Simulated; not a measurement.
# F2Sr2Se2Cu2, r2SCAN +U: a self-consistent calculation at fixed positions

Program: an electronic-structure code (development build), plane waves with its own PAW datasets. The cell matches entry 1528748 of the Crystallography Open Database, at 0.993 times its volume per atom.

## Input

Lengths are in Å, energies in eV and positions fractional. Keys for the starting density, mixing and convergence are left out.

```yaml
crystal:
  lattice:
    - [4.05364796, 0.0, 0.0]
    - [0.0, 4.05364796, 0.0]
    - [0.0, 0.0, 8.82164786]
  atoms:
    - { symbol: F, position: [0.25, 0.75, 0.5], spin: 0.0 }
    - { symbol: F, position: [0.75, 0.25, 0.5], spin: 0.0 }
    - { symbol: Sr, position: [0.25, 0.25, 0.1601], spin: 0.0 }
    - { symbol: Sr, position: [0.75, 0.75, 0.8399], spin: 0.0 }
    - { symbol: Se, position: [0.25, 0.25, 0.6708], spin: 0.0 }
    - { symbol: Se, position: [0.75, 0.75, 0.3292], spin: 0.0 }
    - { symbol: Cu, position: [0.25, 0.75, 0.0], spin: 1.0 }
    - { symbol: Cu, position: [0.75, 0.25, 0.0], spin: -1.0 }
kpoints:
  mp_grid: { grid: [5, 5, 2], shift: [0.0, 0.0, 0.5] }
magnetization:
  spin_polarized: true
scf:
  occupations: { method: methfessel_paxton, width: 0.0169 }
hamiltonian:
  pseudopotentials: { kind: paw }
  xc: r2scan
  hubbard:
    projectors: all-electron-ortho-atomic
    sites: [{ species: Cu, l: d, u_eff: 3.36 }]
basis:
  ecutwfc: 500
```

## Result

- Free energy: -32940.3672 eV per cell, -4117.5459 eV per atom (its zero depends on the PAW datasets)
- Energy extrapolated to zero smearing: -32940.3672 eV per cell
- Valence electrons: 104
- k-points at the start of the run: 6
- Spin: collinear
- Total spin moment of the cell: about -3.9 μB

Electrons near each atom are the smooth valence density's integral over a sphere (radii in Å: F 0.96, Sr 1.40, Se 1.40, Cu 1.40). The spheres may overlap, only waves up to 11 Å⁻¹ are summed, and the values aren't ionic charges. The spin moments are the program's own, from other spheres that don't overlap.

| Atom | Electrons | Spin moment, μB |
|---|---|---|
| F 1 | 6.58 | -0.41 |
| F 2 | 6.58 | -0.41 |
| Sr 3 | 8.39 | -0.05 |
| Sr 4 | 8.39 | -0.05 |
| Se 5 | 14.62 | -0.81 |
| Se 6 | 14.62 | -0.81 |
| Cu 7 | 18.78 | -0.11 |
| Cu 8 | 18.78 | -0.11 |

Long-wave Fourier components of the smooth valence density, as its integral over the cell times exp(-iG·r), in electrons:

| h k l | d, Å | Re | Im |
|---|---|---|---|
| 0 0 1 | 8.822 | 18.0 | 0.00 |
| 0 0 2 | 4.411 | 26.1 | 0.00 |
| 0 1 1 | 3.683 | 11.8 | 0.00 |
| 0 1 -1 | 3.683 | -11.8 | 0.00 |
| 1 0 1 | 3.683 | 11.8 | 0.00 |
| 1 0 -1 | 3.683 | -11.8 | 0.00 |
| 0 1 2 | 2.985 | -26.3 | 0.00 |
| 0 1 -2 | 2.985 | 26.3 | 0.00 |
| 1 0 2 | 2.985 | -26.3 | 0.00 |
| 1 0 -2 | 2.985 | 26.3 | 0.00 |
| 0 0 3 | 2.941 | 30.4 | 0.00 |
| 1 1 0 | 2.866 | 9.61 | 0.00 |
| 1 -1 0 | 2.866 | -9.61 | 0.00 |
| 1 1 1 | 2.726 | 22.7 | 0.00 |

This state isn't known to be the ground state.
